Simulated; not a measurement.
# S4Cs2Fe2, revPBE0: a self-consistent calculation at fixed positions

Program: an electronic-structure code (development build), plane waves with its own PAW datasets. The cell is strained, with displaced atoms. It was generated, and needn't be a real material.

## Input

Lengths are in Å, energies in eV and positions fractional. Keys for the starting density, mixing and convergence are left out.

```yaml
crystal:
  lattice:
    - [-0.023186, -0.002403, 5.581031]
    - [7.209158, 0.001662, -0.030502]
    - [3.617561, 6.103703, -2.808408]
  atoms:
    - { symbol: S, position: [0.018098, 0.244458, 0.977035] }
    - { symbol: S, position: [0.995682, 0.79278, 0.979714] }
    - { symbol: Cs, position: [0.306705, 0.698085, 0.66155] }
    - { symbol: Cs, position: [0.635727, 0.309243, 0.330303] }
    - { symbol: Fe, position: [0.259197, 0.00376, 0.039742] }
    - { symbol: Fe, position: [0.702935, 0.001458, 0.974787] }
    - { symbol: S, position: [0.627073, 0.845302, 0.273438] }
    - { symbol: S, position: [0.327839, 0.138783, 0.722883] }
kpoints:
  mp_grid: { grid: [2, 2, 2], shift: [0, 0, 0] }
magnetization:
  spin_polarized: false
scf:
  occupations: { method: fermi_dirac }
hamiltonian:
  pseudopotentials: { kind: paw }
  xc: revpbe0
basis:
  ecutwfc: 420
```

## Result

The hybrid ran on the mesh above. Its free energy and density were then corrected to a 4×3×3 mesh, by adding the change that a revPBE run showed between the two meshes.

- Free energy: -23944.2982 eV per cell, -2993.0373 eV per atom (its zero depends on the PAW datasets)
- Valence electrons: 74
- k-points at the start of the run: 8
- Spin: not polarised

Electrons near each atom are the smooth valence density's integral over a sphere (radii in Å: S 1.32, Cs 1.40, Fe 1.40). The spheres may overlap, only waves up to 11 Å⁻¹ are summed, and the values aren't ionic charges.

| Atom | Electrons |
|---|---|
| S 1 | 5.54 |
| S 2 | 5.39 |
| Cs 3 | 6.70 |
| Cs 4 | 6.69 |
| Fe 5 | 16.63 |
| Fe 6 | 16.04 |
| S 7 | 5.58 |
| S 8 | 5.47 |

Long-wave Fourier components of the smooth valence density, as its integral over the cell times exp(-iG·r), in electrons:

| h k l | d, Å | Re | Im |
|---|---|---|---|
| 0 1 1 | 6.208 | 28.6 | -1.32 |
| 0 1 0 | 6.206 | 32.2 | -0.24 |
| 0 0 1 | 6.102 | 30.1 | -0.11 |
| 1 0 -1 | 5.077 | -2.14 | -3.20 |
| 1 0 0 | 5.074 | -6.89 | -2.85 |
| 1 -1 -1 | 4.431 | 4.57 | 1.19 |
| 1 1 0 | 4.395 | -2.45 | -0.57 |
| 0 2 1 | 3.604 | 32.1 | -0.67 |
| 1 -1 -2 | 3.587 | 4.59 | 0.58 |
| 1 -1 0 | 3.584 | -5.77 | -1.29 |
| 1 1 -1 | 3.567 | -3.34 | -0.58 |
| 1 1 1 | 3.566 | -10.3 | -0.80 |
| 0 1 2 | 3.543 | 25.9 | -2.44 |
| 0 1 -1 | 3.542 | 27.0 | -0.17 |

This state isn't known to be the ground state.
